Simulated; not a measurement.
# CeS3KSm, r2SCAN +U: a self-consistent calculation at fixed positions

Program: an electronic-structure code (development build), plane waves with its own PAW datasets. The cell is a stack of two films. It was generated, and needn't be a real material.

## Input

Lengths are in Å, energies in eV and positions fractional. Keys for the starting density, mixing and convergence are left out.

```yaml
crystal:
  lattice:
    - [3.987255, 0.000943, 0.014671]
    - [1.992809, -3.486002, -0.000427]
    - [0.041953, 0.025631, 11.690578]
  atoms:
    - { symbol: Ce, position: [0.066599, 0.965178, 0.063243], spin: 1.0 }
    - { symbol: S, position: [0.723006, 0.677375, 0.213626] }
    - { symbol: K, position: [0.103181, 0.262859, 0.412077] }
    - { symbol: Sm, position: [0.442025, 0.593657, 0.737614], spin: 5.0 }
    - { symbol: S, position: [0.112735, 0.244721, 0.855446] }
    - { symbol: S, position: [0.811733, 0.924936, 0.601654] }
kpoints:
  mp_grid: { grid: [5, 5, 2], shift: [0.5, 0.5, 0.5] }
magnetization:
  spin_polarized: true
scf:
  occupations: { method: fermi_dirac, width: 0.0104 }
hamiltonian:
  pseudopotentials: { kind: paw }
  xc: r2scan
  hubbard:
    projectors: all-electron-ortho-atomic
    sites:
      - { species: Ce, l: f, u_eff: 2.47 }
      - { species: Sm, l: f, u_eff: 3.3 }
basis:
  ecutwfc: 500
```

## Result

- Free energy: -19118.3827 eV per cell, -3186.3971 eV per atom (its zero depends on the PAW datasets)
- Energy extrapolated to zero smearing: -19118.3826 eV per cell
- Valence electrons: 55
- k-points at the start of the run: 25
- Spin: collinear
- Total spin moment of the cell: about 7.0 μB

Electrons near each atom are the smooth valence density's integral over a sphere (radii in Å: Ce 1.40, S 1.32, K 1.40, Sm 1.40). The spheres may overlap, only waves up to 11 Å⁻¹ are summed, and the values aren't ionic charges. The spin moments are the program's own, from other spheres that don't overlap.

| Atom | Electrons | Spin moment, μB |
|---|---|---|
| Ce 1 | 9.29 | 1.15 |
| S 2 | 5.37 | 0.01 |
| K 3 | 7.86 | 0.00 |
| Sm 4 | 13.75 | 5.29 |
| S 5 | 5.54 | -0.03 |
| S 6 | 5.41 | -0.06 |

Long-wave Fourier components of the smooth valence density, as its integral over the cell times exp(-iG·r), in electrons:

| h k l | d, Å | Re | Im |
|---|---|---|---|
| 0 0 1 | 11.690 | 1.96 | 8.70 |
| 0 0 2 | 5.845 | -7.66 | -4.11 |
| 0 0 3 | 3.897 | 0.69 | -14.3 |
| 0 1 0 | 3.486 | -1.42 | 2.17 |
| 1 0 0 | 3.462 | 3.80 | -5.00 |
| 1 1 0 | 3.461 | 6.23 | -8.77 |
| 0 1 -1 | 3.345 | 6.57 | 9.39 |
| 0 1 1 | 3.337 | 0.00 | -3.68 |
| 1 0 1 | 3.327 | 5.52 | -11.7 |
| 1 1 1 | 3.322 | 3.52 | 8.11 |
| 1 1 -1 | 3.315 | 7.86 | -11.8 |
| 1 0 -1 | 3.312 | -1.87 | 8.03 |
| 0 1 -2 | 3.000 | 0.98 | -3.44 |
| 1 0 2 | 2.990 | 19.1 | 2.23 |

This state isn't known to be the ground state. An open f shell has many self-consistent states, and a run often ends in a higher one.
